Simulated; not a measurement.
# Li2Au4, PBEsol: a self-consistent calculation at fixed positions

Program: an electronic-structure code (development build), plane waves with its own PAW datasets. The cell is a known structure type with other elements put in, at an estimated volume. It was generated, and needn't be a real material.

## Input

Lengths are in Å, energies in eV and positions fractional. Keys for the starting density, mixing and convergence are left out.

```yaml
crystal:
  lattice:
    - [-2.1236, 3.270806, 3.718608]
    - [4.2472, 0.0, 0.0]
    - [2.1236, 3.270806, -3.718608]
  atoms:
    - { symbol: Li, position: [0.8, 0.55, 0.7] }
    - { symbol: Li, position: [0.2, 0.45, 0.3] }
    - { symbol: Au, position: [0.22, 0.17, 0.88] }
    - { symbol: Au, position: [0.62, 0.17, 0.28] }
    - { symbol: Au, position: [0.78, 0.83, 0.12] }
    - { symbol: Au, position: [0.38, 0.83, 0.72] }
kpoints:
  mp_grid: { grid: [4, 5, 4], shift: [0.0, 0.0, 0.0] }
magnetization:
  spin_polarized: false
scf:
  occupations: { method: gaussian, width: 0.0205 }
  lower_state_search: "off"
hamiltonian:
  pseudopotentials: { kind: paw }
  xc: pbesol
basis:
  ecutwfc: 420
```

## Result

- Free energy: -52434.1924 eV per cell, -8739.0321 eV per atom (its zero depends on the PAW datasets)
- Energy extrapolated to zero smearing: -52434.1919 eV per cell
- Valence electrons: 82
- k-points at the start of the run: 27
- Spin: not polarised

Electrons near each atom are the smooth valence density's integral over a sphere (radii in Å: Li 1.40, Au 1.40). The spheres may overlap, only waves up to 11 Å⁻¹ are summed, and the values aren't ionic charges.

| Atom | Electrons |
|---|---|
| Li 1 | 2.63 |
| Li 2 | 2.63 |
| Au 3 | 18.17 |
| Au 4 | 18.17 |
| Au 5 | 18.17 |
| Au 6 | 18.17 |

Long-wave Fourier components of the smooth valence density, as its integral over the cell times exp(-iG·r), in electrons:

| h k l | d, Å | Re | Im |
|---|---|---|---|
| 0 0 1 | 4.912 | 15.5 | 0.00 |
| 1 0 0 | 4.912 | -15.5 | 0.00 |
| 1 0 -1 | 3.719 | -26.1 | 0.00 |
| 0 1 0 | 3.688 | 22.4 | 0.00 |
| 1 -1 -1 | 3.688 | 22.4 | 0.00 |
| 1 0 1 | 3.271 | 36.8 | 0.00 |
| 1 -1 -2 | 2.572 | 12.4 | 0.00 |
| 0 1 -1 | 2.572 | 12.4 | 0.00 |
| 1 1 0 | 2.572 | -12.4 | 0.00 |
| 2 -1 -1 | 2.572 | -12.4 | 0.00 |
| 0 0 2 | 2.456 | -19.1 | 0.00 |
| 2 0 0 | 2.456 | -19.1 | 0.00 |
| 0 1 2 | 2.447 | 17.8 | 0.00 |
| 1 1 1 | 2.447 | 17.8 | 0.00 |

This state isn't known to be the ground state.
